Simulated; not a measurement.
# HoF3, LDA with spin-orbit coupling: a self-consistent calculation at fixed positions

Program: an electronic-structure code (development build), plane waves with its own PAW datasets. The cell is a known structure type with other elements put in, at an estimated volume. It was generated, and needn't be a real material.

## Input

Lengths are in Å, energies in eV and positions fractional. Keys for the starting density, mixing and convergence are left out.

```yaml
crystal:
  lattice:
    - [0.0, 2.83457893, 2.83457893]
    - [2.83457893, 0.0, 2.83457893]
    - [2.83457893, 2.83457893, 0.0]
  atoms:
    - { symbol: Ho, position: [0.0, 0.0, 0.0], spin: 4, spin_axis: [0.70711, 0.70711, 0.0] }
    - { symbol: F, position: [0.5, 0.5, 0.5] }
    - { symbol: F, position: [0.25, 0.25, 0.25] }
    - { symbol: F, position: [0.75, 0.75, 0.75] }
kpoints:
  mp_grid: { grid: [6, 6, 6], shift: [0.0, 0.0, 0.0] }
magnetization:
  noncollinear: true
  spin_orbit: true
scf:
  occupations: { method: fermi_dirac }
hamiltonian:
  pseudopotentials: { kind: paw_fr }
  xc: lda
basis:
  ecutwfc: 420
```

## Result

- Free energy: -13499.7888 eV per cell, -3374.9472 eV per atom (its zero depends on the PAW datasets)
- Energy extrapolated to zero smearing: -13499.7110 eV per cell
- Valence electrons: 42
- k-points at the start of the run: 46
- Spin: spinor wavefunctions
- Total spin moment of the cell: about (2.7, 2.7, 0.0) μB

Electrons near each atom are the smooth valence density's integral over a sphere (radii in Å: Ho 1.40, F 0.96). The spheres may overlap, only waves up to 11 Å⁻¹ are summed, and the values aren't ionic charges. The spin moments are the program's own, under a smooth weight round each atom that overlaps its neighbours', so an atom can show some of a neighbour's spin and they needn't add up to the total.

| Atom | Electrons | Spin moment (x, y, z), μB |
|---|---|---|
| Ho 1 | 18.50 | 2.56, 2.56, 0.00 |
| F 2 | 6.66 | 0.04, 0.04, 0.00 |
| F 3 | 6.70 | 0.05, 0.05, 0.00 |
| F 4 | 6.70 | 0.05, 0.05, 0.00 |

Long-wave Fourier components of the smooth valence density, as the integral over the cell of the density times exp(-iG·r), in electrons:

| h k l | d, Å | Re | Im |
|---|---|---|---|
| 0 0 1 | 3.273 | 8.36 | 0.00 |
| 0 1 0 | 3.273 | 8.36 | 0.00 |
| 1 0 0 | 3.273 | 8.36 | 0.00 |
| 1 1 1 | 3.273 | 8.36 | 0.00 |
| 0 1 1 | 2.835 | 7.59 | 0.00 |
| 1 0 1 | 2.835 | 7.59 | 0.00 |
| 1 1 0 | 2.835 | 7.59 | 0.00 |
| 0 1 -1 | 2.004 | 21.3 | 0.00 |
| 1 0 -1 | 2.004 | 21.3 | 0.00 |
| 1 1 2 | 2.004 | 21.3 | 0.00 |
| 1 2 1 | 2.004 | 21.3 | 0.00 |
| 1 -1 0 | 2.004 | 21.3 | 0.00 |
| 2 1 1 | 2.004 | 21.3 | 0.00 |
| 0 1 2 | 1.709 | 4.27 | 0.00 |

This state isn't known to be the ground state. An open f shell has many self-consistent states, and a run often ends in a higher one.
